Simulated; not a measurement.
# CuBr3Cs, PBE +U: a self-consistent calculation at fixed positions

Program: an electronic-structure code (development build), plane waves with its own PAW datasets. The cell is a known structure type with other elements put in, at an estimated volume. It was generated, and needn't be a real material.

## Input

Lengths are in Å, energies in eV and positions fractional. Keys for the starting density, mixing and convergence are left out.

```yaml
crystal:
  lattice:
    - [5.24535073, 0.0, 0.0]
    - [0.0, 5.24535073, 0.0]
    - [0.0, 0.0, 5.24535073]
  atoms:
    - { symbol: Cu, position: [0.0, 0.0, 0.0], spin: 1.0 }
    - { symbol: Br, position: [0.5, 0.0, 0.0] }
    - { symbol: Br, position: [0.0, 0.5, 0.0] }
    - { symbol: Br, position: [0.0, 0.0, 0.5] }
    - { symbol: Cs, position: [0.5, 0.5, 0.5] }
kpoints:
  mp_grid: { grid: [4, 4, 4], shift: [0.0, 0.0, 0.0] }
magnetization:
  spin_polarized: true
scf:
  occupations: { method: fermi_dirac, width: 0.0593 }
hamiltonian:
  pseudopotentials: { kind: paw }
  xc: pbe
  hubbard:
    projectors: all-electron-ortho-atomic
    sites: [{ species: Cu, l: d, u_eff: 3.15 }]
basis:
  ecutwfc: 420
```

## Result

- Free energy: -20649.3969 eV per cell, -4129.8794 eV per atom (its zero depends on the PAW datasets)
- Energy extrapolated to zero smearing: -20649.3717 eV per cell
- Valence electrons: 49
- k-points at the start of the run: 10
- Spin: collinear
- Total spin moment of the cell: about 0.3 μB

Electrons near each atom are the smooth valence density's integral over a sphere (radii in Å: Cu 1.40, Br 1.40, Cs 1.40). The spheres may overlap, only waves up to 11 Å⁻¹ are summed, and the values aren't ionic charges. The spin moments are the program's own, from other spheres that don't overlap.

| Atom | Electrons | Spin moment, μB |
|---|---|---|
| Cu 1 | 18.22 | 0.11 |
| Br 2 | 6.06 | 0.06 |
| Br 3 | 6.06 | 0.06 |
| Br 4 | 6.06 | 0.06 |
| Cs 5 | 6.68 | 0.00 |

Eigenvalues of the Hubbard occupation matrices (spin up; spin down):

- Cu 1 3d: 0.95 0.95 1.00 1.00 1.00; 0.91 0.91 1.00 1.00 1.00

Long-wave Fourier components of the smooth valence density, as the integral over the cell of the density times exp(-iG·r), in electrons:

| h k l | d, Å | Re | Im |
|---|---|---|---|
| 0 0 1 | 5.245 | 16.3 | 0.00 |
| 0 1 0 | 5.245 | 16.3 | 0.00 |
| 1 0 0 | 5.245 | 16.3 | 0.00 |
| 0 1 1 | 3.709 | 16.0 | 0.00 |
| 0 1 -1 | 3.709 | 16.0 | 0.00 |
| 1 0 1 | 3.709 | 16.0 | 0.00 |
| 1 0 -1 | 3.709 | 16.0 | 0.00 |
| 1 1 0 | 3.709 | 16.0 | 0.00 |
| 1 -1 0 | 3.709 | 16.0 | 0.00 |
| 1 1 1 | 3.028 | 2.83 | 0.00 |
| 1 1 -1 | 3.028 | 2.83 | 0.00 |
| 1 -1 1 | 3.028 | 2.83 | 0.00 |
| 1 -1 -1 | 3.028 | 2.83 | 0.00 |
| 0 0 2 | 2.623 | 22.1 | 0.00 |

This state isn't known to be the ground state.
